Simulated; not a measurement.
# Ge10Li4, RPBE: a self-consistent calculation at fixed positions

Program: an electronic-structure code (development build), plane waves with its own PAW datasets. The cell is a known structure type with other elements put in, at an estimated volume. It was generated, and needn't be a real material.

## Input

Lengths are in Å, energies in eV and positions fractional. Keys for the starting density, mixing and convergence are left out.

```yaml
crystal:
  lattice:
    - [9.15878, 0.0, 0.0]
    - [0.0, 9.15878, 0.0]
    - [0.0, 0.0, 2.785788]
  atoms:
    - { symbol: Ge, position: [0.2954, 0.4324, 0.0] }
    - { symbol: Ge, position: [0.5676, 0.2954, 0.0] }
    - { symbol: Ge, position: [0.7046, 0.5676, 0.0] }
    - { symbol: Ge, position: [0.4324, 0.7046, 0.0] }
    - { symbol: Ge, position: [0.7954, 0.0676, 0.0] }
    - { symbol: Ge, position: [0.0676, 0.2046, 0.0] }
    - { symbol: Ge, position: [0.2046, 0.9324, 0.0] }
    - { symbol: Ge, position: [0.9324, 0.7954, 0.0] }
    - { symbol: Li, position: [0.172, 0.672, 0.5] }
    - { symbol: Li, position: [0.328, 0.172, 0.5] }
    - { symbol: Li, position: [0.828, 0.328, 0.5] }
    - { symbol: Li, position: [0.672, 0.828, 0.5] }
    - { symbol: Ge, position: [0.0, 0.5, 0.0] }
    - { symbol: Ge, position: [0.5, 0.0, 0.0] }
kpoints:
  mp_grid: { grid: [2, 2, 6], shift: [0.0, 0.0, 0.5] }
magnetization:
  spin_polarized: false
scf:
  occupations: { method: gaussian, width: 0.1339 }
  lower_state_search: "off"
hamiltonian:
  pseudopotentials: { kind: paw }
  xc: rpbe
basis:
  ecutwfc: 420
```

## Result

- Free energy: -43828.9347 eV per cell, -3130.6382 eV per atom (its zero depends on the PAW datasets)
- Energy extrapolated to zero smearing: -43828.9090 eV per cell
- Valence electrons: 152
- k-points at the start of the run: 9
- Spin: not polarised

Electrons near each atom are the smooth valence density's integral over a sphere (radii in Å: Ge 1.40, Li 1.40). The spheres may overlap, only waves up to 11 Å⁻¹ are summed, and the values aren't ionic charges.

| Atom | Electrons |
|---|---|
| Ge 1 | 12.78 |
| Ge 2 | 12.78 |
| Ge 3 | 12.78 |
| Ge 4 | 12.78 |
| Ge 5 | 12.78 |
| Ge 6 | 12.78 |
| Ge 7 | 12.78 |
| Ge 8 | 12.78 |
| Li 9 | 2.93 |
| Li 10 | 2.93 |
| Li 11 | 2.93 |
| Li 12 | 2.93 |
| Ge 13 | 12.93 |
| Ge 14 | 12.93 |

Long-wave Fourier components of the smooth valence density, as its integral over the cell times exp(-iG·r), in electrons:

| h k l | d, Å | Re | Im |
|---|---|---|---|
| 1 1 0 | 6.476 | -1.70 | 0.00 |
| 1 -1 0 | 6.476 | -1.70 | 0.00 |
| 0 2 0 | 4.579 | 9.76 | 0.00 |
| 2 0 0 | 4.579 | 9.76 | 0.00 |
| 1 2 0 | 4.096 | 15.9 | 0.00 |
| 1 -2 0 | 4.096 | -15.9 | 0.00 |
| 2 1 0 | 4.096 | -15.9 | 0.00 |
| 2 -1 0 | 4.096 | 15.9 | 0.00 |
| 2 2 0 | 3.238 | -22.1 | 0.00 |
| 2 -2 0 | 3.238 | -22.1 | 0.00 |
| 1 3 0 | 2.896 | -38.4 | 0.00 |
| 1 -3 0 | 2.896 | -38.4 | 0.00 |
| 3 1 0 | 2.896 | -38.4 | 0.00 |
| 3 -1 0 | 2.896 | -38.4 | 0.00 |

This state isn't known to be the ground state.
